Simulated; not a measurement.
# Br8Re4, PBE: a self-consistent calculation at fixed positions

Program: an electronic-structure code (development build), plane waves with its own PAW datasets. The cell is a known structure type with other elements put in, then strained and with its atoms displaced. It was generated, and needn't be a real material.

## Input

Lengths are in Å, energies in eV and positions fractional. Keys for the starting density, mixing and convergence are left out.

```yaml
crystal:
  lattice:
    - [7.206123, 0.132688, -0.236143]
    - [-3.313653, 5.951966, 0.05842]
    - [-0.495343, -2.24496, 6.911621]
  atoms:
    - { symbol: Br, position: [0.366601, 0.485896, 0.218036] }
    - { symbol: Br, position: [0.630235, 0.497328, 0.776534] }
    - { symbol: Re, position: [0.312591, 0.303173, 0.5053] }
    - { symbol: Re, position: [0.702735, 0.695611, 0.526916] }
    - { symbol: Br, position: [0.376034, 0.979509, 0.226364] }
    - { symbol: Br, position: [0.642872, 0.012282, 0.771009] }
    - { symbol: Br, position: [0.134641, 0.987458, 0.70706] }
    - { symbol: Br, position: [0.89336, 0.019611, 0.301628] }
    - { symbol: Br, position: [0.11706, 0.482081, 0.709204] }
    - { symbol: Br, position: [0.891055, 0.518843, 0.302501] }
    - { symbol: Re, position: [0.272754, 0.745635, 0.498046] }
    - { symbol: Re, position: [0.703605, 0.246148, 0.493997] }
kpoints:
  mp_grid: { grid: [3, 3, 3], shift: [0.0, 0.5, 0.0] }
magnetization:
  spin_polarized: false
scf:
  occupations: { method: fermi_dirac }
  lower_state_search: "off"
hamiltonian:
  pseudopotentials: { kind: paw }
  xc: pbe
basis:
  ecutwfc: 420
```

## Result

- Free energy: -65730.8912 eV per cell, -5477.5743 eV per atom (its zero depends on the PAW datasets)
- Energy extrapolated to zero smearing: -65730.6184 eV per cell
- Valence electrons: 116
- k-points at the start of the run: 14
- Spin: not polarised

Electrons near each atom are the smooth valence density's integral over a sphere (radii in Å: Br 1.40, Re 1.40). The spheres may overlap, only waves up to 11 Å⁻¹ are summed, and the values aren't ionic charges.

| Atom | Electrons |
|---|---|
| Br 1 | 6.12 |
| Br 2 | 6.30 |
| Re 3 | 13.52 |
| Re 4 | 13.49 |
| Br 5 | 6.16 |
| Br 6 | 6.12 |
| Br 7 | 6.13 |
| Br 8 | 6.09 |
| Br 9 | 6.18 |
| Br 10 | 6.25 |
| Re 11 | 13.49 |
| Re 12 | 13.52 |

Long-wave Fourier components of the smooth valence density, as its integral over the cell times exp(-iG·r), in electrons:

| h k l | d, Å | Re | Im |
|---|---|---|---|
| 0 0 1 | 6.873 | -55.6 | 2.20 |
| 1 0 0 | 6.167 | -12.6 | -0.60 |
| 1 -1 0 | 5.975 | -0.13 | -2.40 |
| 0 1 0 | 5.704 | -8.24 | -0.52 |
| 0 1 -1 | 5.286 | 8.68 | 1.01 |
| 1 0 -1 | 5.284 | 9.75 | 0.70 |
| 1 -1 1 | 4.730 | 0.42 | 5.39 |
| 1 -1 -1 | 4.317 | -0.61 | -0.16 |
| 1 0 1 | 4.114 | 3.53 | -0.88 |
| 0 1 1 | 3.834 | 5.61 | -0.56 |
| 2 -1 0 | 3.584 | 1.20 | 1.76 |
| 1 1 -1 | 3.548 | -4.48 | -0.48 |
| 0 1 -2 | 3.467 | -9.32 | -1.52 |
| 0 0 2 | 3.436 | 12.1 | -2.47 |

This state isn't known to be the ground state.
